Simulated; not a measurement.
# Ta2Br4, PBE: a self-consistent calculation at fixed positions

Program: an electronic-structure code (development build), plane waves with its own PAW datasets. The cell is a known structure type with other elements put in, then strained and with its atoms displaced. It was generated, and needn't be a real material.

## Input

Lengths are in Å, energies in eV and positions fractional. Keys for the starting density, mixing and convergence are left out.

```yaml
crystal:
  lattice:
    - [-3.142422, 3.260349, 2.585519]
    - [3.222786, -3.379047, 2.818223]
    - [3.057053, 3.293678, -2.724278]
  atoms:
    - { symbol: Ta, position: [0.274619, 0.255052, 0.981188] }
    - { symbol: Ta, position: [0.761794, 0.726095, 0.993271] }
    - { symbol: Br, position: [0.658004, 0.137702, 0.795482] }
    - { symbol: Br, position: [0.151822, 0.337321, 0.508445] }
    - { symbol: Br, position: [0.391581, 0.882827, 0.196593] }
    - { symbol: Br, position: [0.82017, 0.662506, 0.482421] }
kpoints:
  mp_grid: { grid: [5, 4, 4], shift: [0.5, 0.0, 0.5] }
magnetization:
  spin_polarized: false
scf:
  occupations: { method: fermi_dirac, width: 0.0988 }
  lower_state_search: "off"
hamiltonian:
  pseudopotentials: { kind: paw }
  xc: pbe
basis:
  ecutwfc: 420
```

## Result

- Free energy: -30994.3170 eV per cell, -5165.7195 eV per atom (its zero depends on the PAW datasets)
- Energy extrapolated to zero smearing: -30994.2355 eV per cell
- Valence electrons: 54
- k-points at the start of the run: 40
- Spin: not polarised

Electrons near each atom are the smooth valence density's integral over a sphere (radii in Å: Ta 1.40, Br 1.40). The spheres may overlap, only waves up to 11 Å⁻¹ are summed, and the values aren't ionic charges.

| Atom | Electrons |
|---|---|
| Ta 1 | 11.40 |
| Ta 2 | 11.37 |
| Br 3 | 6.30 |
| Br 4 | 6.28 |
| Br 5 | 6.28 |
| Br 6 | 6.38 |

Long-wave Fourier components of the smooth valence density, as its integral over the cell times exp(-iG·r), in electrons:

| h k l | d, Å | Re | Im |
|---|---|---|---|
| 1 -1 0 | 4.590 | 13.6 | -2.02 |
| 0 0 1 | 4.474 | 12.1 | 1.31 |
| 0 1 -1 | 4.255 | -2.50 | 0.31 |
| 0 1 0 | 4.153 | -0.15 | -0.49 |
| 1 0 0 | 4.081 | -2.13 | 1.34 |
| 1 0 -1 | 4.035 | -2.07 | -0.78 |
| 1 -1 1 | 3.274 | 8.69 | -1.63 |
| 1 -1 -1 | 3.138 | 9.42 | -3.50 |
| 1 1 -1 | 2.699 | -2.10 | 0.70 |
| 1 -2 1 | 2.635 | 4.14 | 0.80 |
| 1 -2 0 | 2.575 | -8.44 | 0.11 |
| 0 1 -2 | 2.562 | -7.21 | 0.70 |
| 2 -1 0 | 2.524 | 6.20 | 0.05 |
| 1 0 1 | 2.511 | -5.13 | 0.29 |

This state isn't known to be the ground state.
